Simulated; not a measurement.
# Sn2Lu2Au2, PBE: a self-consistent calculation at fixed positions

Program: an electronic-structure code (development build), plane waves with its own PAW datasets. The cell is a slab in vacuum. It was generated, and needn't be a real material.

## Input

Lengths are in Å, energies in eV and positions fractional. Keys for the starting density, mixing and convergence are left out.

```yaml
crystal:
  lattice:
    - [4.52283, 0.0, 0.0]
    - [2.299004, 3.919517, 0.0]
    - [0.0, 0.0, 15.401993]
  atoms:
    - { symbol: Sn, position: [0.080427, 0.083554, 0.064426] }
    - { symbol: Sn, position: [0.413714, 0.399512, 0.302938] }
    - { symbol: Lu, position: [0.760375, 0.747245, 0.182218] }
    - { symbol: Lu, position: [0.090353, 0.074958, 0.424968] }
    - { symbol: Au, position: [0.414736, 0.417166, 0.119658] }
    - { symbol: Au, position: [0.742347, 0.740973, 0.355959] }
kpoints:
  mp_grid: { grid: [5, 5, 1], shift: [0.0, 0.5, 0.0] }
magnetization:
  spin_polarized: false
scf:
  occupations: { method: fermi_dirac }
  lower_state_search: "off"
hamiltonian:
  pseudopotentials: { kind: paw }
  xc: pbe
basis:
  ecutwfc: 420
```

## Result

- Free energy: -67813.3782 eV per cell, -11302.2297 eV per atom (its zero depends on the PAW datasets)
- Energy extrapolated to zero smearing: -67813.3251 eV per cell
- Valence electrons: 116
- k-points at the start of the run: 13
- Spin: not polarised

Electrons near each atom are the smooth valence density's integral over a sphere (radii in Å: Sn 1.40, Lu 1.40, Au 1.40). The spheres may overlap, only waves up to 11 Å⁻¹ are summed, and the values aren't ionic charges.

| Atom | Electrons |
|---|---|
| Sn 1 | 12.30 |
| Sn 2 | 12.45 |
| Lu 3 | 23.06 |
| Lu 4 | 22.82 |
| Au 5 | 18.10 |
| Au 6 | 18.17 |

Long-wave Fourier components of the smooth valence density, as its integral over the cell times exp(-iG·r), in electrons:

| h k l | d, Å | Re | Im |
|---|---|---|---|
| 0 0 1 | 15.402 | -1.46 | -79.1 |
| 0 0 2 | 7.701 | -5.91 | -0.42 |
| 0 0 3 | 5.134 | -5.90 | -38.5 |
| 1 1 0 | 3.934 | -8.05 | -4.23 |
| 0 1 0 | 3.920 | 4.36 | 7.19 |
| 1 0 0 | 3.901 | 4.89 | 6.23 |
| 0 0 4 | 3.850 | -33.2 | 10.2 |
| 1 1 1 | 3.811 | 5.96 | 28.2 |
| 1 1 -1 | 3.811 | -5.25 | 0.48 |
| 0 1 1 | 3.799 | -0.94 | 4.88 |
| 0 1 -1 | 3.799 | -25.9 | -6.01 |
| 1 0 1 | 3.782 | 0.64 | 5.28 |
| 1 0 -1 | 3.782 | -24.0 | -4.01 |
| 1 1 2 | 3.503 | 37.2 | -19.7 |

This state isn't known to be the ground state.
